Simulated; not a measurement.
# CeB2, r2SCAN: a self-consistent calculation at fixed positions

Program: an electronic-structure code (development build), plane waves with its own PAW datasets. The cell is a known structure type with other elements put in, then strained and with its atoms displaced. It was generated, and needn't be a real material.

## Input

Lengths are in Å, energies in eV and positions fractional. Keys for the starting density, mixing and convergence are left out.

```yaml
crystal:
  lattice:
    - [3.501283, 0.021312, 0.010213]
    - [-1.732185, 2.940965, -0.006219]
    - [0.011319, -0.001424, 3.844554]
  atoms:
    - { symbol: Ce, position: [0.018352, 0.033784, 0.970699] }
    - { symbol: B, position: [0.306702, 0.656023, 0.513188] }
    - { symbol: B, position: [0.66829, 0.301581, 0.530886] }
kpoints:
  mp_grid: { grid: [6, 6, 5], shift: [0.5, 0.0, 0.5] }
magnetization:
  spin_polarized: false
scf:
  occupations: { method: fermi_dirac, width: 0.133 }
  lower_state_search: standard
hamiltonian:
  pseudopotentials: { kind: paw }
  xc: r2scan
basis:
  ecutwfc: 500
```

## Result

- Free energy: -6903.7314 eV per cell, -2301.2438 eV per atom (its zero depends on the PAW datasets)
- Energy extrapolated to zero smearing: -6903.6638 eV per cell
- Valence electrons: 18
- k-points at the start of the run: 90
- Spin: not polarised

Electrons near each atom are the smooth valence density's integral over a sphere (radii in Å: Ce 1.40, B 1.15). The spheres may overlap, only waves up to 11 Å⁻¹ are summed, and the values aren't ionic charges.

| Atom | Electrons |
|---|---|
| Ce 1 | 9.54 |
| B 2 | 2.86 |
| B 3 | 2.87 |

Long-wave Fourier components of the smooth valence density, as its integral over the cell times exp(-iG·r), in electrons:

| h k l | d, Å | Re | Im |
|---|---|---|---|
| 0 0 1 | 3.845 | 2.66 | 1.79 |
| 1 0 0 | 3.028 | 3.33 | -0.64 |
| 1 -1 0 | 2.995 | 2.68 | 0.55 |
| 0 1 0 | 2.951 | 3.05 | -1.11 |
| 1 0 1 | 2.384 | 3.33 | 0.14 |
| 1 0 -1 | 2.373 | 3.34 | -0.57 |
| 1 -1 1 | 2.369 | 3.68 | 0.47 |
| 1 -1 -1 | 2.357 | 3.58 | -0.12 |
| 0 1 -1 | 2.342 | 2.96 | -0.77 |
| 0 1 1 | 2.340 | 3.39 | -0.10 |
| 0 0 2 | 1.922 | 1.66 | 0.22 |
| 2 -1 0 | 1.750 | 0.95 | 0.01 |
| 1 1 0 | 1.724 | 0.74 | -0.06 |
| 1 -2 0 | 1.706 | 0.68 | 0.04 |

This state isn't known to be the ground state.
